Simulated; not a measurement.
# Pb2CoTeO6, r2SCAN: a self-consistent calculation at fixed positions

Program: an electronic-structure code (development build), plane waves with its own PAW datasets. The cell is strained, with displaced atoms. It was generated, and needn't be a real material.

## Input

Lengths are in Å, energies in eV and positions fractional. Keys for the starting density, mixing and convergence are left out.

```yaml
crystal:
  lattice:
    - [-2.911876, 2.988985, 4.04419]
    - [2.786051, -2.846618, 3.854493]
    - [2.866055, 2.800797, -3.943491]
  atoms:
    - { symbol: Pb, position: [0.223338, 0.72671, 0.463568] }
    - { symbol: Pb, position: [0.756821, 0.249141, 0.523161] }
    - { symbol: Co, position: [0.003641, 0.001941, 0.011709] }
    - { symbol: Te, position: [0.533239, 0.526219, 0.050288] }
    - { symbol: O, position: [0.24552, 0.230654, 0.493344] }
    - { symbol: O, position: [0.281369, 0.73381, 0.985989] }
    - { symbol: O, position: [0.735359, 0.723221, 0.477448] }
    - { symbol: O, position: [0.74323, 0.258721, 0.991344] }
    - { symbol: O, position: [0.255474, 0.282446, 0.01881] }
    - { symbol: O, position: [0.735184, 0.734644, 0.019919] }
kpoints:
  mp_grid: { grid: [4, 4, 5], shift: [0.5, 0.0, 0.5] }
magnetization:
  spin_polarized: false
scf:
  occupations: { method: fermi_dirac, width: 0.1349 }
  lower_state_search: "off"
hamiltonian:
  pseudopotentials: { kind: paw }
  xc: r2scan
basis:
  ecutwfc: 500
```

## Result

- Free energy: -39372.7299 eV per cell, -3937.2730 eV per atom (its zero depends on the PAW datasets)
- Energy extrapolated to zero smearing: -39372.6652 eV per cell
- Valence electrons: 97
- k-points at the start of the run: 40
- Spin: not polarised

Electrons near each atom are the smooth valence density's integral over a sphere (radii in Å: Pb 1.40, Co 1.39, Te 1.40, O 0.95). The spheres may overlap, only waves up to 11 Å⁻¹ are summed, and the values aren't ionic charges.

| Atom | Electrons |
|---|---|
| Pb 1 | 11.77 |
| Pb 2 | 11.74 |
| Co 3 | 16.53 |
| Te 4 | 15.96 |
| O 5 | 5.64 |
| O 6 | 5.75 |
| O 7 | 5.94 |
| O 8 | 5.73 |
| O 9 | 5.73 |
| O 10 | 5.90 |

Long-wave Fourier components of the smooth valence density, as its integral over the cell times exp(-iG·r), in electrons:

| h k l | d, Å | Re | Im |
|---|---|---|---|
| 1 0 0 | 4.747 | 2.60 | 2.25 |
| 1 0 -1 | 4.663 | 1.89 | -0.33 |
| 0 1 -1 | 4.590 | -2.26 | -1.02 |
| 0 1 0 | 4.527 | -1.32 | 1.62 |
| 1 -1 0 | 4.073 | 16.9 | 0.62 |
| 0 0 1 | 4.012 | 16.3 | -6.75 |
| 1 1 -1 | 3.946 | 16.8 | -2.99 |
| 2 0 -1 | 2.904 | 27.2 | 1.21 |
| 1 -1 1 | 2.893 | 25.7 | -3.92 |
| 1 -1 -1 | 2.825 | 25.8 | 7.12 |
| 1 1 0 | 2.816 | 25.4 | -3.78 |
| 1 1 -2 | 2.810 | 25.5 | 0.59 |
| 0 2 -1 | 2.770 | 25.8 | 3.73 |
| 2 -1 0 | 2.496 | 4.39 | 1.18 |

This state isn't known to be the ground state.
